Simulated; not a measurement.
# Tm2Si2, PBE: a self-consistent calculation at fixed positions

Program: an electronic-structure code (development build), plane waves with its own PAW datasets. The cell is a known structure type with other elements put in, at an estimated volume. It was generated, and needn't be a real material.

## Input

Lengths are in Å, energies in eV and positions fractional. Keys for the starting density, mixing and convergence are left out.

```yaml
crystal:
  lattice:
    - [3.51637171, 0.0, 0.0]
    - [0.0, 3.51637171, 0.0]
    - [0.0, 0.0, 7.03274343]
  atoms:
    - { symbol: Tm, position: [0.0, 0.0, 0.0], spin: 2.0 }
    - { symbol: Tm, position: [0.0, 0.0, 0.5], spin: -2.0 }
    - { symbol: Si, position: [0.5, 0.5, 0.25] }
    - { symbol: Si, position: [0.5, 0.5, 0.75] }
kpoints:
  mp_grid: { grid: [5, 5, 3], shift: [0.5, 0.5, 0.5] }
magnetization:
  spin_polarized: true
scf:
  occupations: { method: fermi_dirac }
hamiltonian:
  pseudopotentials: { kind: paw }
  xc: pbe
basis:
  ecutwfc: 420
```

## Result

- Free energy: -27096.5341 eV per cell, -6774.1335 eV per atom (its zero depends on the PAW datasets)
- Energy extrapolated to zero smearing: -27096.2944 eV per cell
- Valence electrons: 54
- k-points at the start of the run: 38 (the crystal's symmetry wasn't imposed)
- Spin: collinear
- Total spin moment of the cell: about 0.0 μB

Electrons near each atom are the smooth valence density's integral over a sphere (radii in Å: Tm 1.40, Si 1.40). The spheres may overlap, only waves up to 11 Å⁻¹ are summed, and the values aren't ionic charges. The spin moments are the program's own, from other spheres that don't overlap.

| Atom | Electrons | Spin moment, μB |
|---|---|---|
| Tm 1 | 20.85 | 1.30 |
| Tm 2 | 20.85 | -1.30 |
| Si 3 | 3.09 | 0.00 |
| Si 4 | 3.09 | 0.00 |

Long-wave Fourier components of the smooth valence density, as its integral over the cell times exp(-iG·r), in electrons:

| h k l | d, Å | Re | Im |
|---|---|---|---|
| 0 0 2 | 3.516 | 31.0 | 0.00 |
| 0 1 0 | 3.516 | 31.0 | 0.00 |
| 1 0 0 | 3.516 | 31.0 | 0.00 |
| 0 1 2 | 2.486 | 28.8 | 0.00 |
| 0 1 -2 | 2.486 | 28.8 | 0.00 |
| 1 0 2 | 2.486 | 28.8 | 0.00 |
| 1 0 -2 | 2.486 | 28.8 | 0.00 |
| 1 1 0 | 2.486 | 28.8 | 0.00 |
| 1 -1 0 | 2.486 | 28.8 | 0.00 |
| 1 1 2 | 2.030 | 23.7 | 0.00 |
| 1 1 -2 | 2.030 | 23.7 | 0.00 |
| 1 -1 2 | 2.030 | 23.7 | 0.00 |
| 1 -1 -2 | 2.030 | 23.7 | 0.00 |
| 0 0 4 | 1.758 | 20.0 | 0.00 |

This state isn't known to be the ground state. An open f shell has many self-consistent states, and a run often ends in a higher one.
